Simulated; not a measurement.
# Zn2Ge2Li4, PBE: a self-consistent calculation at fixed positions

Program: an electronic-structure code (development build), plane waves with its own PAW datasets. The cell is strained, with displaced atoms. It was generated, and needn't be a real material.

## Input

Lengths are in Å, energies in eV and positions fractional. Keys for the starting density, mixing and convergence are left out.

```yaml
crystal:
  lattice:
    - [-3.085593, 6.180115, 3.23622]
    - [3.109074, 0.073447, 3.112806]
    - [3.16755, 3.123551, 0.014971]
  atoms:
    - { symbol: Zn, position: [0.363591, 0.123102, 0.760673] }
    - { symbol: Zn, position: [0.867466, 0.622528, 0.766905] }
    - { symbol: Ge, position: [0.240058, 0.734484, 0.504659] }
    - { symbol: Ge, position: [0.74889, 0.232991, 0.498592] }
    - { symbol: Li, position: [0.005983, 0.015241, 0.004976] }
    - { symbol: Li, position: [0.506318, 0.490097, 0.99597] }
    - { symbol: Li, position: [0.123372, 0.366303, 0.230385] }
    - { symbol: Li, position: [0.626587, 0.863096, 0.261089] }
kpoints:
  mp_grid: { grid: [3, 5, 5], shift: [0.0, 0.5, 0.5] }
magnetization:
  spin_polarized: false
scf:
  occupations: { method: fermi_dirac }
  lower_state_search: "off"
hamiltonian:
  pseudopotentials: { kind: paw }
  xc: pbe
basis:
  ecutwfc: 420
```

## Result

- Free energy: -16049.3259 eV per cell, -2006.1657 eV per atom (its zero depends on the PAW datasets)
- Energy extrapolated to zero smearing: -16049.3185 eV per cell
- Valence electrons: 64
- k-points at the start of the run: 38
- Spin: not polarised

Electrons near each atom are the smooth valence density's integral over a sphere (radii in Å: Zn 1.40, Ge 1.40, Li 1.40). The spheres may overlap, only waves up to 11 Å⁻¹ are summed, and the values aren't ionic charges.

| Atom | Electrons |
|---|---|
| Zn 1 | 11.23 |
| Zn 2 | 11.28 |
| Ge 3 | 12.95 |
| Ge 4 | 12.94 |
| Li 5 | 2.75 |
| Li 6 | 2.74 |
| Li 7 | 2.82 |
| Li 8 | 2.80 |

Long-wave Fourier components of the smooth valence density, as the integral over the cell of the density times exp(-iG·r), in electrons:

| h k l | d, Å | Re | Im |
|---|---|---|---|
| 1 0 0 | 7.242 | 0.97 | -0.11 |
| 0 1 1 | 3.789 | -0.98 | -0.53 |
| 1 0 1 | 3.736 | 0.57 | -0.02 |
| 0 1 0 | 3.727 | 0.04 | -0.33 |
| 1 1 1 | 3.640 | -17.9 | -17.4 |
| 2 0 0 | 3.621 | -19.5 | 12.5 |
| 0 0 1 | 3.616 | -15.6 | 14.6 |
| 1 -1 0 | 3.527 | -16.0 | -12.9 |
| 1 1 0 | 3.135 | 2.45 | 0.97 |
| 1 -1 -1 | 3.132 | 2.69 | -3.13 |
| 2 0 1 | 3.087 | 2.54 | 0.20 |
| 2 1 1 | 2.894 | -1.39 | -0.73 |
| 1 0 -1 | 2.893 | -0.59 | -0.07 |
| 2 -1 0 | 2.807 | -1.44 | 0.08 |

This state isn't known to be the ground state.
